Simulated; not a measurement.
# Ir4As8, a composed functional: a self-consistent calculation at fixed positions

Program: an electronic-structure code (development build), plane waves with its own PAW datasets. The cell is strained, with displaced atoms. It was generated, and needn't be a real material.

## Input

Lengths are in Å, energies in eV and positions fractional. Keys for the starting density, mixing and convergence are left out.

```yaml
crystal:
  lattice:
    - [6.012318, 0.000411, 0.019509]
    - [0.000412, 6.066329, 0.020667]
    - [-2.39057, 0.019103, 5.636729]
  atoms:
    - { symbol: Ir, position: [0.300574, 0.001089, 0.282219] }
    - { symbol: Ir, position: [0.708722, 0.491156, 0.211148] }
    - { symbol: Ir, position: [0.670233, 0.011441, 0.702626] }
    - { symbol: Ir, position: [0.263611, 0.50176, 0.789043] }
    - { symbol: As, position: [0.340539, 0.34498, 0.167101] }
    - { symbol: As, position: [0.673298, 0.858584, 0.299143] }
    - { symbol: As, position: [0.673796, 0.647693, 0.769867] }
    - { symbol: As, position: [0.30996, 0.11288, 0.650336] }
    - { symbol: As, position: [0.153222, 0.610914, 0.359943] }
    - { symbol: As, position: [0.874724, 0.132193, 0.113121] }
    - { symbol: As, position: [0.85653, 0.367683, 0.643526] }
    - { symbol: As, position: [0.16917, 0.820052, 0.833992] }
kpoints:
  mp_grid: { grid: [3, 3, 3], shift: [0.0, 0.0, 0.5] }
magnetization:
  spin_polarized: false
scf:
  occupations: { method: fermi_dirac }
  lower_state_search: "off"
hamiltonian:
  pseudopotentials: { kind: paw }
  xc: { exchange: pbe, correlation: lyp }
basis:
  ecutwfc: 420
```

## Result

- Free energy: -86531.9941 eV per cell, -7210.9995 eV per atom (its zero depends on the PAW datasets)
- Energy extrapolated to zero smearing: -86531.9807 eV per cell
- Valence electrons: 188
- k-points at the start of the run: 14
- Spin: not polarised

Electrons near each atom are the smooth valence density's integral over a sphere (radii in Å: Ir 1.40, As 1.40). The spheres may overlap, only waves up to 11 Å⁻¹ are summed, and the values aren't ionic charges.

| Atom | Electrons |
|---|---|
| Ir 1 | 16.48 |
| Ir 2 | 16.28 |
| Ir 3 | 16.57 |
| Ir 4 | 16.65 |
| As 5 | 14.82 |
| As 6 | 14.45 |
| As 7 | 14.46 |
| As 8 | 14.86 |
| As 9 | 14.22 |
| As 10 | 14.30 |
| As 11 | 14.45 |
| As 12 | 14.73 |

Long-wave Fourier components of the smooth valence density, as its integral over the cell times exp(-iG·r), in electrons:

| h k l | d, Å | Re | Im |
|---|---|---|---|
| 0 1 0 | 6.066 | -1.50 | 0.42 |
| 0 0 1 | 5.644 | -3.59 | 2.31 |
| 1 0 0 | 5.543 | -9.14 | -4.09 |
| 1 0 -1 | 5.053 | 1.14 | -1.95 |
| 0 1 1 | 4.146 | -9.96 | -3.95 |
| 0 1 -1 | 4.118 | 0.46 | -0.93 |
| 1 1 0 | 4.098 | -9.40 | -2.44 |
| 1 -1 0 | 4.086 | -5.92 | 1.36 |
| 1 -1 -1 | 3.889 | 22.5 | 15.3 |
| 1 1 -1 | 3.876 | 24.8 | 4.47 |
| 1 0 1 | 3.357 | 3.04 | 2.13 |
| 1 0 -2 | 3.035 | -6.57 | -5.31 |
| 0 2 0 | 3.033 | 26.7 | -3.34 |
| 2 0 -1 | 2.987 | -6.19 | 10.3 |

This state isn't known to be the ground state.
